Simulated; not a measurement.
# Cu4Si2Ni2Se8, a composed functional: a self-consistent calculation at fixed positions

Program: an electronic-structure code (development build), plane waves with its own PAW datasets. The cell is a known structure type with other elements put in, then strained and with its atoms displaced. It was generated, and needn't be a real material.

## Input

Lengths are in Å, energies in eV and positions fractional. Keys for the starting density, mixing and convergence are left out.

```yaml
crystal:
  lattice:
    - [7.762275, -0.0126, 0.001748]
    - [-0.010743, 6.651059, 0.005896]
    - [0.001428, 0.00565, 6.357404]
  atoms:
    - { symbol: Cu, position: [0.25461, 0.17718, 0.48891] }
    - { symbol: Cu, position: [0.245126, 0.832823, 0.998049] }
    - { symbol: Cu, position: [0.751179, 0.175922, 0.488245] }
    - { symbol: Cu, position: [0.750108, 0.814813, 0.993944] }
    - { symbol: Si, position: [0.001151, 0.324547, 0.989097] }
    - { symbol: Si, position: [0.499339, 0.683205, 0.494] }
    - { symbol: Ni, position: [0.995881, 0.658347, 0.508415] }
    - { symbol: Ni, position: [0.500577, 0.344418, 0.009898] }
    - { symbol: Se, position: [0.230698, 0.166722, 0.119074] }
    - { symbol: Se, position: [0.278542, 0.842136, 0.62245] }
    - { symbol: Se, position: [0.765272, 0.162381, 0.132164] }
    - { symbol: Se, position: [0.725077, 0.836834, 0.619136] }
    - { symbol: Se, position: [0.994682, 0.306563, 0.652562] }
    - { symbol: Se, position: [0.496431, 0.694291, 0.15667] }
    - { symbol: Se, position: [0.010034, 0.642674, 0.110041] }
    - { symbol: Se, position: [0.502221, 0.363031, 0.609721] }
kpoints:
  mp_grid: { grid: [3, 3, 3], shift: [0.5, 0.0, 0.5] }
magnetization:
  spin_polarized: false
scf:
  occupations: { method: gaussian, width: 0.0188 }
  lower_state_search: "off"
hamiltonian:
  pseudopotentials: { kind: paw }
  xc:
    exchange: { pbe: { weight: 1.0, kappa: 0.58, mu: 0.2169 } }
    correlation: lyp
basis:
  ecutwfc: 420
```

## Result

- Free energy: -83132.1258 eV per cell, -5195.7579 eV per atom (its zero depends on the PAW datasets)
- Energy extrapolated to zero smearing: -83132.1219 eV per cell
- Valence electrons: 248
- k-points at the start of the run: 14
- Spin: not polarised

Electrons near each atom are the smooth valence density's integral over a sphere (radii in Å: Cu 1.40, Si 1.40, Ni 1.38, Se 1.40). The spheres may overlap, only waves up to 11 Å⁻¹ are summed, and the values aren't ionic charges.

| Atom | Electrons |
|---|---|
| Cu 1 | 18.64 |
| Cu 2 | 18.73 |
| Cu 3 | 18.77 |
| Cu 4 | 18.60 |
| Si 5 | 3.93 |
| Si 6 | 4.15 |
| Ni 7 | 17.31 |
| Ni 8 | 17.34 |
| Se 9 | 15.28 |
| Se 10 | 15.29 |
| Se 11 | 15.24 |
| Se 12 | 15.30 |
| Se 13 | 15.35 |
| Se 14 | 15.34 |
| Se 15 | 15.24 |
| Se 16 | 15.22 |

Long-wave Fourier components of the smooth valence density, as its integral over the cell times exp(-iG·r), in electrons:

| h k l | d, Å | Re | Im |
|---|---|---|---|
| 1 0 0 | 7.762 | -1.64 | 0.01 |
| 0 1 0 | 6.651 | 12.4 | 0.12 |
| 0 0 1 | 6.357 | -0.91 | -2.56 |
| 1 -1 0 | 5.059 | -0.23 | -13.7 |
| 1 1 0 | 5.043 | -0.51 | 10.7 |
| 1 0 1 | 4.919 | -16.0 | -0.56 |
| 1 0 -1 | 4.917 | -14.6 | -4.63 |
| 0 1 1 | 4.600 | -2.75 | 26.2 |
| 0 1 -1 | 4.592 | 1.70 | 27.8 |
| 1 -1 -1 | 3.961 | 10.7 | -2.99 |
| 1 -1 1 | 3.956 | 11.6 | -1.69 |
| 1 1 1 | 3.954 | 12.5 | -1.36 |
| 1 1 -1 | 3.947 | 7.78 | 2.21 |
| 2 0 0 | 3.881 | -28.7 | 0.26 |

This state isn't known to be the ground state.
